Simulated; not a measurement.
# NaO2H, a composed functional: a self-consistent calculation at fixed positions

Program: an electronic-structure code (development build), plane waves with its own PAW datasets. The system is an isolated atom, molecule or cluster in a periodic box.

## Input

Lengths are in Å, energies in eV and positions fractional. Keys for the starting density, mixing and convergence are left out.

```yaml
crystal:
  lattice:
    - [12.117578, 0.0, 0.0]
    - [0.0, 12.49807, 0.0]
    - [0.0, 0.0, 11.340095]
  atoms:
    - { symbol: Na, position: [0.397847042, 0.521692563, 0.560620009] }
    - { symbol: O, position: [0.561477639, 0.614265038, 0.530446793] }
    - { symbol: H, position: [0.602152958, 0.565230072, 0.574876372] }
    - { symbol: O, position: [0.429071945, 0.385734962, 0.425123628] }
kpoints:
  mp_grid: { grid: [1, 1, 1], shift: [0.0, 0.0, 0.0] }
magnetization:
  spin_polarized: false
scf:
  occupations: { method: cold, width: 0.0191 }
  lower_state_search: "off"
hamiltonian:
  pseudopotentials: { kind: paw }
  xc: { exchange: r2scan, correlation: pbe }
basis:
  ecutwfc: 500
```

## Result

- Free energy: -2634.1925 eV per cell, -658.5481 eV per atom (its zero depends on the PAW datasets)
- Energy extrapolated to zero smearing: -2634.1925 eV per cell
- Valence electrons: 22
- k-points at the start of the run: 1
- Spin: not polarised

Electrons near each atom are the smooth valence density's integral over a sphere (radii in Å: Na 1.40, O 0.95, H 0.66). The spheres may overlap, only waves up to 11 Å⁻¹ are summed, and the values aren't ionic charges.

| Atom | Electrons |
|---|---|
| Na 1 | 8.21 |
| O 2 | 5.70 |
| H 3 | 1.16 |
| O 4 | 5.21 |

Long-wave Fourier components of the smooth valence density, as its integral over the cell times exp(-iG·r), in electrons:

| h k l | d, Å | Re | Im |
|---|---|---|---|
| 0 1 0 | 12.498 | -18.3 | 1.52 |
| 1 0 0 | 12.118 | -18.7 | -4.68 |
| 0 0 1 | 11.340 | -20.0 | 1.71 |
| 1 1 0 | 8.700 | 12.7 | 3.27 |
| 1 -1 0 | 8.700 | 18.2 | 5.88 |
| 0 1 1 | 8.398 | 13.6 | -3.78 |
| 0 1 -1 | 8.398 | 19.8 | 0.28 |
| 1 0 1 | 8.280 | 17.0 | 2.81 |
| 1 0 -1 | 8.280 | 17.1 | 5.32 |
| 1 1 1 | 6.902 | -9.17 | -0.35 |
| 1 1 -1 | 6.902 | -13.9 | -4.69 |
| 1 -1 1 | 6.902 | -19.7 | -4.64 |
| 1 -1 -1 | 6.902 | -13.5 | -6.45 |
| 0 2 0 | 6.249 | 9.59 | -2.78 |

This state isn't known to be the ground state.
